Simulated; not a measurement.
# Cu2SiZnSe4, a composed functional: a self-consistent calculation at fixed positions

Program: an electronic-structure code (development build), plane waves with its own PAW datasets. The cell is a known structure type with other elements put in, then strained and with its atoms displaced. It was generated, and needn't be a real material.

## Input

Lengths are in Å, energies in eV and positions fractional. Keys for the starting density, mixing and convergence are left out.

```yaml
crystal:
  lattice:
    - [-0.003765, 5.587912, -0.020156]
    - [5.545838, -0.003765, 0.103627]
    - [2.669027, 2.811915, -5.530037]
  atoms:
    - { symbol: Cu, position: [0.227702, 0.739559, 0.50353] }
    - { symbol: Cu, position: [0.757034, 0.246416, 0.50588] }
    - { symbol: Si, position: [0.512148, 0.496111, 0.997577] }
    - { symbol: Zn, position: [0.00339, 0.997485, 0.005573] }
    - { symbol: Se, position: [0.3899, 0.383867, 0.748154] }
    - { symbol: Se, position: [0.60774, 0.130537, 0.239419] }
    - { symbol: Se, position: [0.874215, 0.864349, 0.76492] }
    - { symbol: Se, position: [0.151236, 0.622274, 0.236204] }
kpoints:
  mp_grid: { grid: [2, 2, 2], shift: [0, 0, 0] }
magnetization:
  spin_polarized: false
scf:
  occupations: { method: fermi_dirac }
hamiltonian:
  pseudopotentials: { kind: paw }
  xc:
    exchange: pbe
    correlation: pbe
    exx: { coeff: 0.246, omega: 0.167 }
basis:
  ecutwfc: 420
```

## Result

The hybrid ran on the mesh above. Its free energy and density were then corrected to a 4×4×3 mesh, by adding the change that a PBE run showed between the two meshes.

- Free energy: -39089.6742 eV per cell, -4886.2093 eV per atom (its zero depends on the PAW datasets)
- Valence electrons: 118
- k-points at the start of the run: 8
- Spin: not polarised

Electrons near each atom are the smooth valence density's integral over a sphere (radii in Å: Cu 1.40, Si 1.40, Zn 1.40, Se 1.40). The spheres may overlap, only waves up to 11 Å⁻¹ are summed, and the values aren't ionic charges.

| Atom | Electrons |
|---|---|
| Cu 1 | 18.68 |
| Cu 2 | 18.54 |
| Si 3 | 3.47 |
| Zn 4 | 11.32 |
| Se 5 | 15.19 |
| Se 6 | 15.21 |
| Se 7 | 15.23 |
| Se 8 | 15.25 |

Long-wave Fourier components of the smooth valence density, as its integral over the cell times exp(-iG·r), in electrons:

| h k l | d, Å | Re | Im |
|---|---|---|---|
| 0 0 1 | 5.569 | -18.4 | 0.72 |
| 0 1 0 | 5.037 | 5.44 | 0.74 |
| 1 0 1 | 5.009 | 1.98 | 1.89 |
| 1 0 0 | 4.980 | 7.40 | -1.46 |
| 0 1 1 | 4.891 | 7.94 | 0.22 |
| 1 -1 0 | 3.938 | -20.9 | -1.44 |
| 1 1 1 | 3.933 | -21.0 | 0.55 |
| 1 -1 1 | 3.264 | 41.0 | 44.0 |
| 1 1 0 | 3.245 | 41.6 | 48.1 |
| 1 1 2 | 3.181 | 39.4 | -44.5 |
| 1 -1 -1 | 3.169 | 37.3 | -43.7 |
| 0 1 -1 | 3.139 | 10.0 | 2.05 |
| 1 0 2 | 3.103 | 11.6 | 2.27 |
| 1 0 -1 | 3.082 | 8.72 | -0.92 |

This state isn't known to be the ground state.
